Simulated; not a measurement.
# KAg2S4P, B3LYP5: a self-consistent calculation at fixed positions

Program: an electronic-structure code (development build), plane waves with its own PAW datasets. The cell is a known structure type with other elements put in, then strained and with its atoms displaced. It was generated, and needn't be a real material.

## Input

Lengths are in Å, energies in eV and positions fractional. Keys for the starting density, mixing and convergence are left out.

```yaml
crystal:
  lattice:
    - [-3.331444, 3.361836, 4.05784]
    - [3.349362, -3.340565, 4.055104]
    - [3.349175, 3.358296, -4.040481]
  atoms:
    - { symbol: K, position: [0.997489, 0.979933, 0.996567] }
    - { symbol: Ag, position: [0.758449, 0.244762, 0.497765] }
    - { symbol: Ag, position: [0.251231, 0.740615, 0.501968] }
    - { symbol: S, position: [0.862726, 0.460031, 0.010867] }
    - { symbol: S, position: [0.54729, 0.538753, 0.391026] }
    - { symbol: S, position: [0.464032, 0.856866, 0.009005] }
    - { symbol: S, position: [0.143156, 0.141815, 0.600833] }
    - { symbol: P, position: [0.499608, 0.506905, 0.988732] }
kpoints:
  mp_grid: { grid: [2, 2, 3], shift: [0, 0, 0] }
magnetization:
  spin_polarized: false
scf:
  occupations: { method: fermi_dirac }
hamiltonian:
  pseudopotentials: { kind: paw }
  xc: b3lyp5
basis:
  ecutwfc: 420
```

## Result

The hybrid ran on the mesh above. Its free energy and density were then corrected to a 4×4×4 mesh, by adding the change that a BLYP run showed between the two meshes.

- Free energy: -21121.8321 eV per cell, -2640.2290 eV per atom (its zero depends on the PAW datasets)
- Valence electrons: 76
- k-points at the start of the run: 8
- Spin: not polarised

Electrons near each atom are the smooth valence density's integral over a sphere (radii in Å: K 1.40, Ag 1.40, S 1.32, P 1.39). The spheres may overlap, only waves up to 11 Å⁻¹ are summed, and the values aren't ionic charges.

| Atom | Electrons |
|---|---|
| K 1 | 7.86 |
| Ag 2 | 18.09 |
| Ag 3 | 18.07 |
| S 4 | 5.31 |
| S 5 | 5.30 |
| S 6 | 5.40 |
| S 7 | 5.32 |
| P 8 | 4.56 |

Long-wave Fourier components of the smooth valence density, as the integral over the cell of the density times exp(-iG·r), in electrons:

| h k l | d, Å | Re | Im |
|---|---|---|---|
| 1 0 0 | 5.188 | 1.51 | 0.29 |
| 0 1 0 | 5.176 | 0.13 | 1.00 |
| 0 1 -1 | 5.162 | 1.22 | 0.93 |
| 1 0 -1 | 5.154 | -0.90 | 0.01 |
| 0 0 1 | 4.757 | -20.2 | -0.39 |
| 1 -1 0 | 4.732 | -20.1 | 1.75 |
| 1 1 -1 | 4.056 | -26.7 | 0.08 |
| 1 -1 1 | 3.360 | 24.7 | -1.86 |
| 1 -1 -1 | 3.349 | 24.8 | -2.75 |
| 1 1 0 | 3.097 | 32.0 | -8.10 |
| 2 0 -1 | 3.080 | 32.5 | 7.55 |
| 0 2 -1 | 3.079 | 31.6 | 12.4 |
| 1 1 -2 | 3.076 | 32.1 | -8.59 |
| 1 0 1 | 2.828 | 4.55 | 4.81 |

This state isn't known to be the ground state.
